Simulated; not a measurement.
# ZnZrO6Sr2, a composed functional: a self-consistent calculation at fixed positions

Program: an electronic-structure code (development build), plane waves with its own PAW datasets. The cell is a known structure type with other elements put in, then strained and with its atoms displaced. It was generated, and needn't be a real material.

## Input

Lengths are in Å, energies in eV and positions fractional. Keys for the starting density, mixing and convergence are left out.

```yaml
crystal:
  lattice:
    - [0.044974, 4.005465, 4.029969]
    - [3.991745, 0.030236, 4.044707]
    - [3.940245, 3.968703, 0.081736]
  atoms:
    - { symbol: Zn, position: [0.492146, 0.519776, 0.482401] }
    - { symbol: Zr, position: [0.984628, 0.991604, 0.029416] }
    - { symbol: O, position: [0.732808, 0.282945, 0.262277] }
    - { symbol: O, position: [0.284299, 0.711375, 0.27127] }
    - { symbol: O, position: [0.302323, 0.722153, 0.692316] }
    - { symbol: O, position: [0.72493, 0.262994, 0.743223] }
    - { symbol: O, position: [0.28024, 0.259803, 0.721119] }
    - { symbol: O, position: [0.725822, 0.706666, 0.29499] }
    - { symbol: Sr, position: [0.230114, 0.257479, 0.250749] }
    - { symbol: Sr, position: [0.728464, 0.757612, 0.757464] }
kpoints:
  mp_grid: { grid: [4, 4, 4], shift: [0.5, 0.5, 0.0] }
magnetization:
  spin_polarized: false
scf:
  occupations: { method: fermi_dirac, width: 0.0978 }
  lower_state_search: "off"
hamiltonian:
  pseudopotentials: { kind: paw }
  xc: { exchange: { slater: 0.88, rpw86: 0.12 }, correlation: pbesol }
basis:
  ecutwfc: 420
```

## Result

- Free energy: -17474.5733 eV per cell, -1747.4573 eV per atom (its zero depends on the PAW datasets)
- Energy extrapolated to zero smearing: -17474.4944 eV per cell
- Valence electrons: 80
- k-points at the start of the run: 32
- Spin: not polarised

Electrons near each atom are the smooth valence density's integral over a sphere (radii in Å: Zn 1.40, Zr 1.40, O 0.95, Sr 1.40). The spheres may overlap, only waves up to 11 Å⁻¹ are summed, and the values aren't ionic charges.

| Atom | Electrons |
|---|---|
| Zn 1 | 14.96 |
| Zr 2 | 10.18 |
| O 3 | 5.66 |
| O 4 | 5.73 |
| O 5 | 5.69 |
| O 6 | 5.57 |
| O 7 | 5.58 |
| O 8 | 5.70 |
| Sr 9 | 8.04 |
| Sr 10 | 8.04 |

Long-wave Fourier components of the smooth valence density, as its integral over the cell times exp(-iG·r), in electrons:

| h k l | d, Å | Re | Im |
|---|---|---|---|
| 1 1 1 | 4.645 | -6.09 | -0.75 |
| 0 1 0 | 4.598 | -6.96 | 1.32 |
| 1 0 0 | 4.575 | -7.73 | 0.65 |
| 0 0 1 | 4.519 | -7.02 | -2.72 |
| 1 1 0 | 3.995 | 15.4 | -2.21 |
| 1 0 1 | 3.971 | 15.2 | -0.09 |
| 0 1 1 | 3.943 | 15.8 | -0.51 |
| 1 2 1 | 2.841 | 14.4 | -0.97 |
| 2 1 1 | 2.841 | 13.9 | 1.89 |
| 1 -1 0 | 2.801 | 14.2 | 3.70 |
| 1 1 2 | 2.795 | 13.9 | -0.81 |
| 0 1 -1 | 2.793 | 13.7 | -4.38 |
| 1 0 -1 | 2.773 | 14.4 | 4.16 |
| 2 2 1 | 2.432 | -1.83 | 1.20 |

This state isn't known to be the ground state.
